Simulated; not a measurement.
# O3Ta3N3, a composed functional: a self-consistent calculation at fixed positions

Program: an electronic-structure code (development build), plane waves with its own PAW datasets. The cell is strained, with displaced atoms. It was generated, and needn't be a real material.

## Input

Lengths are in Å, energies in eV and positions fractional. Keys for the starting density, mixing and convergence are left out.

```yaml
crystal:
  lattice:
    - [7.471261, -0.022148, 0.015868]
    - [-3.754811, 6.414715, -0.085887]
    - [0.008769, -0.049747, 4.075806]
  atoms:
    - { symbol: O, position: [0.008912, 0.007461, 0.503579] }
    - { symbol: Ta, position: [0.002999, 0.000762, 0.994644] }
    - { symbol: O, position: [0.339599, 0.674443, 0.50836] }
    - { symbol: O, position: [0.665677, 0.334549, 0.502375] }
    - { symbol: Ta, position: [0.332903, 0.671747, 0.007571] }
    - { symbol: Ta, position: [0.664003, 0.330671, 0.002128] }
    - { symbol: "N", position: [0.497933, 0.003505, 0.003642] }
    - { symbol: "N", position: [0.499887, 0.505387, 8.3e-05] }
    - { symbol: "N", position: [0.998956, 0.501025, 0.997985] }
kpoints:
  mp_grid: { grid: [3, 3, 5], shift: [0.5, 0.5, 0.0] }
magnetization:
  spin_polarized: false
scf:
  occupations: { method: fermi_dirac }
  lower_state_search: "off"
hamiltonian:
  pseudopotentials: { kind: paw }
  xc: { exchange: r2scan, correlation: pbe }
basis:
  ecutwfc: 500
```

## Result

- Free energy: -32681.9710 eV per cell, -3631.3301 eV per atom (its zero depends on the PAW datasets)
- Energy extrapolated to zero smearing: -32681.8356 eV per cell
- Valence electrons: 72
- k-points at the start of the run: 23
- Spin: not polarised

Electrons near each atom are the smooth valence density's integral over a sphere (radii in Å: O 0.95, Ta 1.40, N 1.02). The spheres may overlap, only waves up to 11 Å⁻¹ are summed, and the values aren't ionic charges.

| Atom | Electrons |
|---|---|
| O 1 | 5.69 |
| Ta 2 | 10.68 |
| O 3 | 5.67 |
| O 4 | 5.68 |
| Ta 5 | 11.09 |
| Ta 6 | 11.08 |
| N 7 | 4.68 |
| N 8 | 4.60 |
| N 9 | 4.63 |

Long-wave Fourier components of the smooth valence density, as its integral over the cell times exp(-iG·r), in electrons:

| h k l | d, Å | Re | Im |
|---|---|---|---|
| 1 -1 0 | 6.470 | -5.21 | -0.53 |
| 1 0 0 | 6.436 | -5.26 | -0.57 |
| 0 1 0 | 6.402 | -4.23 | 0.00 |
| 0 0 1 | 4.075 | 21.6 | 0.23 |
| 2 -1 0 | 3.736 | 34.5 | -0.24 |
| 1 -2 0 | 3.715 | 34.4 | 0.47 |
| 1 1 0 | 3.697 | 34.2 | -1.22 |
| 0 1 -1 | 3.476 | -3.67 | -0.12 |
| 1 -1 1 | 3.473 | -4.00 | 0.29 |
| 1 0 -1 | 3.457 | -3.61 | -0.61 |
| 1 0 1 | 3.429 | -3.69 | 0.51 |
| 1 -1 -1 | 3.424 | -4.07 | -0.67 |
| 0 1 1 | 3.400 | -3.51 | 0.48 |
| 2 -2 0 | 3.235 | 11.4 | 0.00 |

This state isn't known to be the ground state.
